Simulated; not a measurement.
# TeRb2Cl6, a composed functional: a self-consistent calculation at fixed positions

Program: an electronic-structure code (development build), plane waves with its own PAW datasets. The cell is disordered. It was generated, and needn't be a real material.

## Input

Lengths are in Å, energies in eV and positions fractional. Keys for the starting density, mixing and convergence are left out.

```yaml
crystal:
  lattice:
    - [6.156556, -0.632453, -0.504706]
    - [0.25605, 6.360559, -0.477314]
    - [-0.958786, -1.094858, 7.624255]
  atoms:
    - { symbol: Te, position: [0.612366, 0.531996, 0.42303] }
    - { symbol: Rb, position: [0.129532, 0.908715, 0.58095] }
    - { symbol: Rb, position: [0.334263, 0.51939, 0.953123] }
    - { symbol: Cl, position: [0.608648, 0.076319, 0.453126] }
    - { symbol: Cl, position: [0.249063, 0.030166, 0.189523] }
    - { symbol: Cl, position: [0.905468, 0.184626, 0.009304] }
    - { symbol: Cl, position: [0.799986, 0.87108, 0.161418] }
    - { symbol: Cl, position: [0.669741, 0.84132, 0.771999] }
    - { symbol: Cl, position: [0.77918, 0.388402, 0.74841] }
kpoints:
  mp_grid: { grid: [3, 3, 3], shift: [0.5, 0.5, 0.0] }
magnetization:
  spin_polarized: false
scf:
  occupations: { method: fermi_dirac }
  lower_state_search: "off"
hamiltonian:
  pseudopotentials: { kind: paw }
  xc: { exchange: { pbe: 0.62, rpbe: 0.38 }, correlation: pbesol }
basis:
  ecutwfc: 420
```

## Result

- Free energy: -20053.8368 eV per cell, -2228.2041 eV per atom (its zero depends on the PAW datasets)
- Energy extrapolated to zero smearing: -20053.7436 eV per cell
- Valence electrons: 76
- k-points at the start of the run: 14
- Spin: not polarised

Electrons near each atom are the smooth valence density's integral over a sphere (radii in Å: Te 1.40, Rb 1.40, Cl 1.28). The spheres may overlap, only waves up to 11 Å⁻¹ are summed, and the values aren't ionic charges.

| Atom | Electrons |
|---|---|
| Te 1 | 13.79 |
| Rb 2 | 7.44 |
| Rb 3 | 7.44 |
| Cl 4 | 6.05 |
| Cl 5 | 6.06 |
| Cl 6 | 6.05 |
| Cl 7 | 6.09 |
| Cl 8 | 6.09 |
| Cl 9 | 6.09 |

Long-wave Fourier components of the smooth valence density, as the integral over the cell of the density times exp(-iG·r), in electrons:

| h k l | d, Å | Re | Im |
|---|---|---|---|
| 0 0 1 | 7.412 | -5.30 | -1.77 |
| 0 1 0 | 6.197 | 1.88 | 3.73 |
| 1 0 0 | 6.068 | -8.65 | 15.6 |
| 0 1 -1 | 5.419 | 2.56 | -0.28 |
| 1 0 -1 | 5.254 | 13.0 | -11.2 |
| 1 -1 0 | 4.572 | 12.4 | -1.76 |
| 0 1 1 | 4.286 | 1.91 | -8.23 |
| 1 0 1 | 4.284 | 8.15 | -3.70 |
| 1 1 -1 | 4.172 | -3.67 | 6.14 |
| 1 1 0 | 4.132 | 12.4 | -8.65 |
| 1 -1 1 | 3.923 | -5.68 | 9.95 |
| 1 -1 -1 | 3.861 | 3.30 | 25.6 |
| 0 0 2 | 3.706 | 7.41 | 3.47 |
| 0 1 -2 | 3.570 | -8.53 | 14.2 |

This state isn't known to be the ground state.
